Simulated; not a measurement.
# Se4Cm2, PBE: a self-consistent calculation at fixed positions

Program: an electronic-structure code (development build), plane waves with its own PAW datasets. The cell is strained, with displaced atoms. It was generated, and needn't be a real material.

## Input

Lengths are in Å, energies in eV and positions fractional. Keys for the starting density, mixing and convergence are left out.

```yaml
crystal:
  lattice:
    - [4.029044, 0.094692, -0.062377]
    - [0.094692, 3.968739, 0.032909]
    - [-0.127449, 0.06724, 8.264686]
  atoms:
    - { symbol: Se, position: [0.081305, 0.980203, 0.013329], spin: 0.0 }
    - { symbol: Se, position: [0.486214, 0.483484, 0.026299], spin: 0.0 }
    - { symbol: Se, position: [0.563962, 0.990258, 0.623399], spin: 0.0 }
    - { symbol: Se, position: [0.954992, 0.407405, 0.364189], spin: 0.0 }
    - { symbol: Cm, position: [0.514533, 0.052905, 0.272466], spin: 7.0 }
    - { symbol: Cm, position: [0.994771, 0.464719, 0.735838], spin: -7.0 }
kpoints:
  mp_grid: { grid: [5, 5, 2], shift: [0.5, 0.0, 0.0] }
magnetization:
  spin_polarized: true
scf:
  occupations: { method: gaussian, width: 0.0425 }
hamiltonian:
  pseudopotentials: { kind: paw }
  xc: pbe
basis:
  ecutwfc: 420
```

## Result

- Free energy: -54271.2520 eV per cell, -9045.2087 eV per atom (its zero depends on the PAW datasets)
- Energy extrapolated to zero smearing: -54271.2513 eV per cell
- Valence electrons: 100
- k-points at the start of the run: 26
- Spin: collinear
- Total spin moment of the cell: about 0.0 μB

Electrons near each atom are the smooth valence density's integral over a sphere (radii in Å: Se 1.40, Cm 1.40). The spheres may overlap, only waves up to 11 Å⁻¹ are summed, and the values aren't ionic charges. The spin moments are the program's own, from other spheres that don't overlap.

| Atom | Electrons | Spin moment, μB |
|---|---|---|
| Se 1 | 15.16 | 0.01 |
| Se 2 | 15.19 | 0.00 |
| Se 3 | 15.20 | 0.01 |
| Se 4 | 15.36 | 0.00 |
| Cm 5 | 15.71 | 6.18 |
| Cm 6 | 15.39 | -6.53 |

Long-wave Fourier components of the smooth valence density, as its integral over the cell times exp(-iG·r), in electrons:

| h k l | d, Å | Re | Im |
|---|---|---|---|
| 0 0 1 | 8.261 | 5.41 | -4.49 |
| 0 0 2 | 4.130 | -0.97 | -5.13 |
| 1 0 0 | 4.024 | -1.06 | 2.84 |
| 0 1 0 | 3.965 | 1.76 | -12.6 |
| 1 0 -1 | 3.663 | 0.31 | -19.8 |
| 0 1 1 | 3.599 | -9.28 | 0.48 |
| 1 0 1 | 3.574 | -1.28 | -5.94 |
| 0 1 -1 | 3.550 | 4.43 | 9.10 |
| 1 0 -2 | 2.929 | -2.60 | -25.3 |
| 1 1 0 | 2.894 | -14.0 | -5.08 |
| 0 1 2 | 2.886 | 9.08 | -7.82 |
| 1 0 2 | 2.838 | -2.76 | 10.2 |
| 0 1 -2 | 2.836 | -4.51 | 19.5 |
| 1 -1 0 | 2.759 | -17.6 | 0.90 |

This state isn't known to be the ground state. An open f shell has many self-consistent states, and a run often ends in a higher one.
